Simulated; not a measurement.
# Au2InLu, a composed functional: a self-consistent calculation at fixed positions

Program: an electronic-structure code (development build), plane waves with its own PAW datasets. The cell is strained, with displaced atoms. It was generated, and needn't be a real material.

## Input

Lengths are in Å, energies in eV and positions fractional. Keys for the starting density, mixing and convergence are left out.

```yaml
crystal:
  lattice:
    - [-0.011784, 3.422789, 3.436642]
    - [3.442011, -0.025364, 3.450222]
    - [3.419217, 3.413577, -0.002571]
  atoms:
    - { symbol: Au, position: [0.230572, 0.312179, 0.232023] }
    - { symbol: Au, position: [0.759232, 0.766844, 0.75707] }
    - { symbol: In, position: [0.97413, 0.032747, 0.976177] }
    - { symbol: Lu, position: [0.467981, 0.537673, 0.521879] }
kpoints:
  mp_grid: { grid: [5, 5, 5], shift: [0.0, 0.0, 0.5] }
magnetization:
  spin_polarized: false
scf:
  occupations: { method: fermi_dirac }
  lower_state_search: "off"
hamiltonian:
  pseudopotentials: { kind: paw }
  xc: { exchange: { rpw86: 0.52, pbe: 0.48 }, correlation: pbesol }
basis:
  ecutwfc: 420
```

## Result

- Free energy: -46830.4895 eV per cell, -11707.6224 eV per atom (its zero depends on the PAW datasets)
- Energy extrapolated to zero smearing: -46830.4621 eV per cell
- Valence electrons: 76
- k-points at the start of the run: 63
- Spin: not polarised

Electrons near each atom are the smooth valence density's integral over a sphere (radii in Å: Au 1.40, In 1.40, Lu 1.40). The spheres may overlap, only waves up to 11 Å⁻¹ are summed, and the values aren't ionic charges.

| Atom | Electrons |
|---|---|
| Au 1 | 17.94 |
| Au 2 | 17.95 |
| In 3 | 11.54 |
| Lu 4 | 22.93 |

Long-wave Fourier components of the smooth valence density, as its integral over the cell times exp(-iG·r), in electrons:

| h k l | d, Å | Re | Im |
|---|---|---|---|
| 0 1 0 | 3.993 | -14.0 | 3.72 |
| 1 0 0 | 3.972 | -7.56 | -2.36 |
| 0 0 1 | 3.958 | -8.06 | 4.16 |
| 1 1 1 | 3.954 | -10.9 | 4.50 |
| 1 1 0 | 3.445 | 1.37 | 4.61 |
| 0 1 1 | 3.436 | 0.10 | -1.70 |
| 1 0 1 | 3.431 | 0.73 | 2.05 |
| 1 -1 0 | 2.440 | 36.8 | 13.6 |
| 1 2 1 | 2.437 | 36.7 | -14.3 |
| 0 1 -1 | 2.437 | 38.2 | -8.72 |
| 1 0 -1 | 2.429 | 38.8 | 4.95 |
| 2 1 1 | 2.425 | 39.0 | -0.75 |
| 1 1 2 | 2.416 | 38.2 | -5.70 |
| 1 2 0 | 2.082 | -5.15 | 0.97 |

This state isn't known to be the ground state.
